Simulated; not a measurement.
# Co2F4, r2SCAN with spin-orbit coupling: a self-consistent calculation at fixed positions

Program: an electronic-structure code (development build), plane waves with its own PAW datasets. The cell is a known structure type with other elements put in, at an estimated volume. It was generated, and needn't be a real material.

## Input

Lengths are in Å, energies in eV and positions fractional. Keys for the starting density, mixing and convergence are left out.

```yaml
crystal:
  lattice:
    - [4.695567, 0.0, 0.0]
    - [0.0, 4.695567, 0.0]
    - [0.0, 0.0, 3.189629]
  atoms:
    - { symbol: Co, position: [0.0, 0.0, 0.0], spin: 3, spin_axis: [0.0, 0.0, 1.0] }
    - { symbol: Co, position: [0.5, 0.5, 0.5], spin: -3, spin_axis: [0.0, 0.0, 1.0] }
    - { symbol: F, position: [0.3053, 0.3053, 0.0] }
    - { symbol: F, position: [0.1947, 0.8053, 0.5] }
    - { symbol: F, position: [0.6947, 0.6947, 0.0] }
    - { symbol: F, position: [0.8053, 0.1947, 0.5] }
kpoints:
  mp_grid: { grid: [4, 4, 6], shift: [0.5, 0.5, 0.0] }
magnetization:
  noncollinear: true
  spin_orbit: true
scf:
  occupations: { method: fermi_dirac }
hamiltonian:
  pseudopotentials: { kind: paw_fr }
  xc: r2scan
total_charge: 1
basis:
  ecutwfc: 500
```

## Result

- Free energy: -13507.4213 eV per cell, -2251.2369 eV per atom (its zero depends on the PAW datasets)
- Energy extrapolated to zero smearing: -13507.3535 eV per cell
- Valence electrons: 61
- k-points at the start of the run: 12
- Spin: spinor wavefunctions
- Total spin moment of the cell: about (0.0, 0.0, 0.0) μB

Electrons near each atom are the smooth valence density's integral over a sphere (radii in Å: Co 1.39, F 0.96). The spheres may overlap, only waves up to 11 Å⁻¹ are summed, and the values aren't ionic charges. The spin moments are the program's own, under a smooth weight round each atom that overlaps its neighbours', so an atom can show some of a neighbour's spin and they needn't add up to the total.

| Atom | Electrons | Spin moment (x, y, z), μB |
|---|---|---|
| Co 1 | 16.12 | 0.00, 0.00, 2.97 |
| Co 2 | 16.12 | 0.00, 0.00, -2.97 |
| F 3 | 6.71 | 0.00, 0.00, -0.09 |
| F 4 | 6.71 | 0.00, 0.00, 0.09 |
| F 5 | 6.71 | 0.00, 0.00, -0.09 |
| F 6 | 6.71 | 0.00, 0.00, 0.09 |

Long-wave Fourier components of the smooth valence density, as its integral over the cell times exp(-iG·r), in electrons:

| h k l | d, Å | Re | Im |
|---|---|---|---|
| 1 1 0 | 3.320 | 28.2 | 0.00 |
| 1 -1 0 | 3.320 | 28.2 | 0.00 |
| 0 1 1 | 2.639 | 16.0 | 0.00 |
| 0 1 -1 | 2.639 | 16.0 | 0.00 |
| 1 0 1 | 2.639 | 16.0 | 0.00 |
| 1 0 -1 | 2.639 | 16.0 | 0.00 |
| 0 2 0 | 2.348 | 7.24 | 0.00 |
| 2 0 0 | 2.348 | 7.24 | 0.00 |
| 1 1 1 | 2.300 | -16.1 | 0.00 |
| 1 1 -1 | 2.300 | -16.1 | 0.00 |
| 1 -1 1 | 2.300 | 16.1 | 0.00 |
| 1 -1 -1 | 2.300 | 16.1 | 0.00 |
| 1 2 0 | 2.100 | 10.2 | 0.00 |
| 1 -2 0 | 2.100 | -10.2 | 0.00 |

This state isn't known to be the ground state.
